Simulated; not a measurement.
# Pb3Sc, a composed functional: a self-consistent calculation at fixed positions

Program: an electronic-structure code (development build), plane waves with its own PAW datasets. The cell is a crystal's, with a point defect. It was generated, and needn't be a real material.

## Input

Lengths are in Å, energies in eV and positions fractional. Keys for the starting density, mixing and convergence are left out.

```yaml
crystal:
  lattice:
    - [4.842355, -0.003639, 0.007815]
    - [-0.003639, 4.839089, -0.005378]
    - [0.007815, -0.005378, 4.844448]
  atoms:
    - { symbol: Pb, position: [0.026877, 0.513773, 0.486292] }
    - { symbol: Pb, position: [0.546795, 0.937943, 0.522054] }
    - { symbol: Sc, position: [0.510588, 0.428394, 0.023402] }
    - { symbol: Pb, position: [0.012355, 0.042647, 0.94218] }
kpoints:
  mp_grid: { grid: [4, 4, 4], shift: [0.0, 0.0, 0.0] }
magnetization:
  spin_polarized: false
scf:
  occupations: { method: tetrahedron }
  lower_state_search: "off"
hamiltonian:
  pseudopotentials: { kind: paw }
  xc: { exchange: { rpw86: 0.29, slater: 0.71 }, correlation: lyp }
basis:
  ecutwfc: 420
```

## Result

- Free energy: -36985.3913 eV per cell, -9246.3478 eV per atom (its zero depends on the PAW datasets)
- Valence electrons: 53
- k-points at the start of the run: 36
- Spin: not polarised

Electrons near each atom are the smooth valence density's integral over a sphere (radii in Å: Pb 1.40, Sc 1.40). The spheres may overlap, only waves up to 11 Å⁻¹ are summed, and the values aren't ionic charges.

| Atom | Electrons |
|---|---|
| Pb 1 | 12.07 |
| Pb 2 | 12.07 |
| Sc 3 | 9.37 |
| Pb 4 | 12.10 |

Long-wave Fourier components of the smooth valence density, as its integral over the cell times exp(-iG·r), in electrons:

| h k l | d, Å | Re | Im |
|---|---|---|---|
| 0 0 1 | 4.844 | -2.85 | 3.09 |
| 1 0 0 | 4.842 | 2.51 | 1.02 |
| 0 1 0 | 4.839 | 1.92 | -1.58 |
| 1 0 1 | 3.430 | 0.67 | 1.00 |
| 0 1 -1 | 3.427 | 2.21 | -14.7 |
| 1 -1 0 | 3.425 | -0.73 | 4.21 |
| 1 1 0 | 3.420 | -2.29 | 1.09 |
| 0 1 1 | 3.420 | 2.15 | -3.40 |
| 1 0 -1 | 3.419 | 0.98 | -3.35 |
| 1 -1 1 | 2.802 | 22.1 | -5.06 |
| 1 1 1 | 2.795 | 26.3 | 0.06 |
| 1 1 -1 | 2.793 | 23.5 | -2.18 |
| 1 -1 -1 | 2.792 | 24.9 | -8.05 |
| 0 0 2 | 2.422 | 20.4 | 1.76 |

This state isn't known to be the ground state.
